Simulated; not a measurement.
# Li2CaF8HfNa2Pb6, PBE: a self-consistent calculation at fixed positions

Program: an electronic-structure code (development build), plane waves with its own PAW datasets. The cell is a stack of two films. It was generated, and needn't be a real material.

## Input

Lengths are in Å, energies in eV and positions fractional. Keys for the starting density, mixing and convergence are left out.

```yaml
crystal:
  lattice:
    - [4.892388, -0.010478, -0.003297]
    - [0.010478, -4.887669, -0.007413]
    - [-0.010239, 0.023019, 15.207091]
  atoms:
    - { symbol: Li, position: [0.844086, 0.010186, 0.322286] }
    - { symbol: Ca, position: [0.34082, 0.492499, 0.324579] }
    - { symbol: F, position: [0.638589, 0.642566, 0.033304] }
    - { symbol: F, position: [0.989789, 0.712969, 0.262163] }
    - { symbol: F, position: [0.058306, 0.349645, 0.029956] }
    - { symbol: F, position: [0.70282, 0.270048, 0.254306] }
    - { symbol: F, position: [0.621265, 0.182521, 0.093431] }
    - { symbol: F, position: [0.526463, 0.70133, 0.195969] }
    - { symbol: F, position: [0.052896, 0.810315, 0.095973] }
    - { symbol: F, position: [0.167261, 0.292231, 0.195419] }
    - { symbol: Hf, position: [0.841645, 0.495791, 0.145403] }
    - { symbol: Li, position: [0.348667, 0.984766, 0.143094] }
    - { symbol: Na, position: [0.896278, 0.617986, 0.465872] }
    - { symbol: Na, position: [0.898553, 0.608634, 0.767412] }
    - { symbol: Pb, position: [0.89305, 0.105387, 0.613442] }
    - { symbol: Pb, position: [0.896341, 0.116465, 0.915627] }
    - { symbol: Pb, position: [0.412172, 0.111611, 0.464712] }
    - { symbol: Pb, position: [0.394952, 0.118959, 0.768483] }
    - { symbol: Pb, position: [0.40789, 0.62557, 0.614635] }
    - { symbol: Pb, position: [0.39921, 0.621618, 0.919626] }
kpoints:
  mp_grid: { grid: [4, 4, 2], shift: [0.0, 0.0, 0.5] }
magnetization:
  spin_polarized: false
scf:
  occupations: { method: fermi_dirac }
  lower_state_search: "off"
hamiltonian:
  pseudopotentials: { kind: paw }
  xc: pbe
basis:
  ecutwfc: 420
```

## Result

- Free energy: -98840.6377 eV per cell, -4942.0319 eV per atom (its zero depends on the PAW datasets)
- Energy extrapolated to zero smearing: -98840.5714 eV per cell
- Valence electrons: 200
- k-points at the start of the run: 16
- Spin: not polarised

Electrons near each atom are the smooth valence density's integral over a sphere (radii in Å: Li 1.40, Ca 1.40, F 0.96, Hf 1.40, Na 1.40, Pb 1.40). The spheres may overlap, only waves up to 11 Å⁻¹ are summed, and the values aren't ionic charges.

| Atom | Electrons |
|---|---|
| Li 1 | 3.52 |
| Ca 2 | 8.55 |
| F 3 | 6.79 |
| F 4 | 6.76 |
| F 5 | 6.74 |
| F 6 | 6.78 |
| F 7 | 6.76 |
| F 8 | 6.80 |
| F 9 | 6.77 |
| F 10 | 6.78 |
| Hf 11 | 24.48 |
| Li 12 | 4.24 |
| Na 13 | 8.32 |
| Na 14 | 8.31 |
| Pb 15 | 12.00 |
| Pb 16 | 11.96 |
| Pb 17 | 12.13 |
| Pb 18 | 12.06 |
| Pb 19 | 12.00 |
| Pb 20 | 12.01 |

Long-wave Fourier components of the smooth valence density, as its integral over the cell times exp(-iG·r), in electrons:

| h k l | d, Å | Re | Im |
|---|---|---|---|
| 0 0 1 | 15.207 | 24.5 | -22.4 |
| 0 0 2 | 7.604 | -5.20 | -31.4 |
| 0 0 3 | 5.069 | -22.6 | 2.45 |
| 1 0 0 | 4.892 | 6.20 | 16.7 |
| 0 1 0 | 4.888 | -27.5 | -4.12 |
| 1 0 -1 | 4.659 | -2.09 | 24.6 |
| 0 1 -1 | 4.657 | -16.9 | -25.5 |
| 1 0 1 | 4.655 | 25.6 | 4.48 |
| 0 1 1 | 4.649 | -15.9 | 26.3 |
| 0 1 -2 | 4.117 | 5.92 | -13.6 |
| 1 0 -2 | 4.117 | -21.0 | 11.4 |
| 1 0 2 | 4.112 | 17.6 | -12.0 |
| 0 1 2 | 4.106 | 9.49 | 16.3 |
| 0 0 4 | 3.802 | -8.82 | 11.1 |

This state isn't known to be the ground state.
